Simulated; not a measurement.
# B12, a composed functional: a self-consistent calculation at fixed positions

Program: an electronic-structure code (development build), plane waves with its own PAW datasets. The cell is a slab in vacuum. It was generated, and needn't be a real material.

## Input

Lengths are in Å, energies in eV and positions fractional. Keys for the starting density, mixing and convergence are left out.

```yaml
crystal:
  lattice:
    - [4.596461, 0.0, 0.0]
    - [-1.944673, -4.399292, 0.0]
    - [0.0, 0.0, 19.8170161]
  atoms:
    - { symbol: B, position: [0.059138, 0.947544, 0.44650828] }
    - { symbol: B, position: [0.386995, 0.929139, 0.42892431] }
    - { symbol: B, position: [0.043082, 0.588825, 0.43571174] }
    - { symbol: B, position: [0.273435, 0.67953, 0.5618786] }
    - { symbol: B, position: [0.302625, 0.034789, 0.56388693] }
    - { symbol: B, position: [0.90529, 0.645499, 0.57107569] }
    - { symbol: B, position: [0.963717, 0.975584, 0.51836736] }
    - { symbol: B, position: [0.564664, 0.997846, 0.51081749] }
    - { symbol: B, position: [0.97179, 0.426314, 0.51960151] }
    - { symbol: B, position: [0.370815, 0.583788, 0.48898478] }
    - { symbol: B, position: [0.330464, 0.200386, 0.48709459] }
    - { symbol: B, position: [0.75048, 0.575526, 0.48707113] }
kpoints:
  mp_grid: { grid: [4, 4, 1], shift: [0.5, 0.0, 0.0] }
magnetization:
  spin_polarized: false
scf:
  occupations: { method: fermi_dirac, width: 0.0705 }
  lower_state_search: "off"
hamiltonian:
  pseudopotentials: { kind: paw }
  xc:
    exchange: { pbe: { weight: 1.0, kappa: 0.486, mu: 0.2061 } }
    correlation: lyp
efield:
  axis: 3
  dipole_correction: true
basis:
  ecutwfc: 420
```

## Result

- Free energy: -1838.5484 eV per cell, -153.2124 eV per atom (its zero depends on the PAW datasets)
- Energy extrapolated to zero smearing: -1838.5224 eV per cell
- Valence electrons: 36
- k-points at the start of the run: 8
- Spin: not polarised

Electrons near each atom are the smooth valence density's integral over a sphere (radii in Å: B 1.15). The spheres may overlap, only waves up to 11 Å⁻¹ are summed, and the values aren't ionic charges.

| Atom | Electrons |
|---|---|
| B 1 | 3.89 |
| B 2 | 3.25 |
| B 3 | 3.33 |
| B 4 | 3.65 |
| B 5 | 3.42 |
| B 6 | 3.35 |
| B 7 | 3.79 |
| B 8 | 3.44 |
| B 9 | 3.78 |
| B 10 | 3.64 |
| B 11 | 3.81 |
| B 12 | 3.65 |

Long-wave Fourier components of the smooth valence density, as its integral over the cell times exp(-iG·r), in electrons:

| h k l | d, Å | Re | Im |
|---|---|---|---|
| 0 0 1 | 19.817 | -33.7 | 0.36 |
| 0 0 2 | 9.909 | 27.8 | -0.62 |
| 0 0 3 | 6.606 | -19.8 | 0.73 |
| 0 0 4 | 4.954 | 11.9 | -0.69 |
| 0 1 0 | 4.399 | 1.26 | 5.24 |
| 0 1 1 | 4.295 | -1.26 | -5.19 |
| 0 1 -1 | 4.295 | -0.98 | -4.20 |
| 1 0 0 | 4.204 | 2.79 | -5.00 |
| 1 0 1 | 4.112 | -2.79 | 4.66 |
| 1 0 -1 | 4.112 | -2.30 | 4.41 |
| 0 1 2 | 4.021 | 0.98 | 4.04 |
| 0 1 -2 | 4.021 | 0.54 | 2.45 |
| 0 0 5 | 3.963 | -5.61 | 0.55 |
| 1 -1 0 | 3.937 | -3.21 | -4.86 |

This state isn't known to be the ground state.
